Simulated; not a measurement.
# Au5K, a composed functional: a self-consistent calculation at fixed positions

Program: an electronic-structure code (development build), plane waves with its own PAW datasets. The cell matches entry 1510565 of the Crystallography Open Database, at 1.024 times its volume per atom.

## Input

Lengths are in Å, energies in eV and positions fractional. Keys for the starting density, mixing and convergence are left out.

```yaml
crystal:
  lattice:
    - [5.70728972, 0.0, 0.0]
    - [-2.85364486, 4.94265601, 0.0]
    - [0.0, 0.0, 4.51806107]
  atoms:
    - { symbol: Au, position: [0.5, 0.0, 0.5] }
    - { symbol: Au, position: [0.5, 0.5, 0.5] }
    - { symbol: Au, position: [0.0, 0.5, 0.5] }
    - { symbol: Au, position: [0.3333, 0.6667, 0.0] }
    - { symbol: Au, position: [0.6666, 0.3333, 0.0] }
    - { symbol: K, position: [0.0, 0.0, 0.0] }
kpoints:
  mp_grid: { grid: [2, 2, 3], shift: [0, 0, 0] }
magnetization:
  spin_polarized: false
scf:
  occupations: { method: fermi_dirac }
hamiltonian:
  pseudopotentials: { kind: paw }
  xc:
    exchange: pbe
    correlation: pbe
    exx: { coeff: 0.151, omega: 0.311 }
basis:
  ecutwfc: 420
```

## Result

The hybrid ran on the mesh above. Its free energy and density were then corrected to a 4×4×4 mesh, by adding the change that a PBE run showed between the two meshes.

- Free energy: -67294.8252 eV per cell, -11215.8042 eV per atom (its zero depends on the PAW datasets)
- Valence electrons: 104
- k-points at the start of the run: 6
- Spin: not polarised

Electrons near each atom are the smooth valence density's integral over a sphere (radii in Å: Au 1.40, K 1.40). The spheres may overlap, only waves up to 11 Å⁻¹ are summed, and the values aren't ionic charges.

| Atom | Electrons |
|---|---|
| Au 1 | 17.88 |
| Au 2 | 17.88 |
| Au 3 | 17.88 |
| Au 4 | 17.87 |
| Au 5 | 17.87 |
| K 6 | 7.88 |

Long-wave Fourier components of the smooth valence density, as its integral over the cell times exp(-iG·r), in electrons:

| h k l | d, Å | Re | Im |
|---|---|---|---|
| 1 0 0 | 4.943 | -24.5 | 0.00 |
| 1 -1 0 | 4.943 | -24.5 | 0.00 |
| 0 1 0 | 4.943 | -24.5 | 0.00 |
| 0 0 1 | 4.518 | -8.43 | 0.00 |
| 1 0 1 | 3.335 | 5.50 | 0.00 |
| 1 0 -1 | 3.335 | 5.50 | 0.00 |
| 1 -1 1 | 3.335 | 5.50 | 0.00 |
| 1 -1 -1 | 3.335 | 5.50 | 0.00 |
| 0 1 1 | 3.335 | 5.51 | 0.00 |
| 0 1 -1 | 3.335 | 5.51 | 0.00 |
| 2 -1 0 | 2.854 | 15.9 | 0.01 |
| 1 1 0 | 2.854 | 15.9 | 0.01 |
| 1 -2 0 | 2.854 | 15.9 | 0.01 |
| 2 0 0 | 2.471 | 23.2 | -0.01 |

This state isn't known to be the ground state.
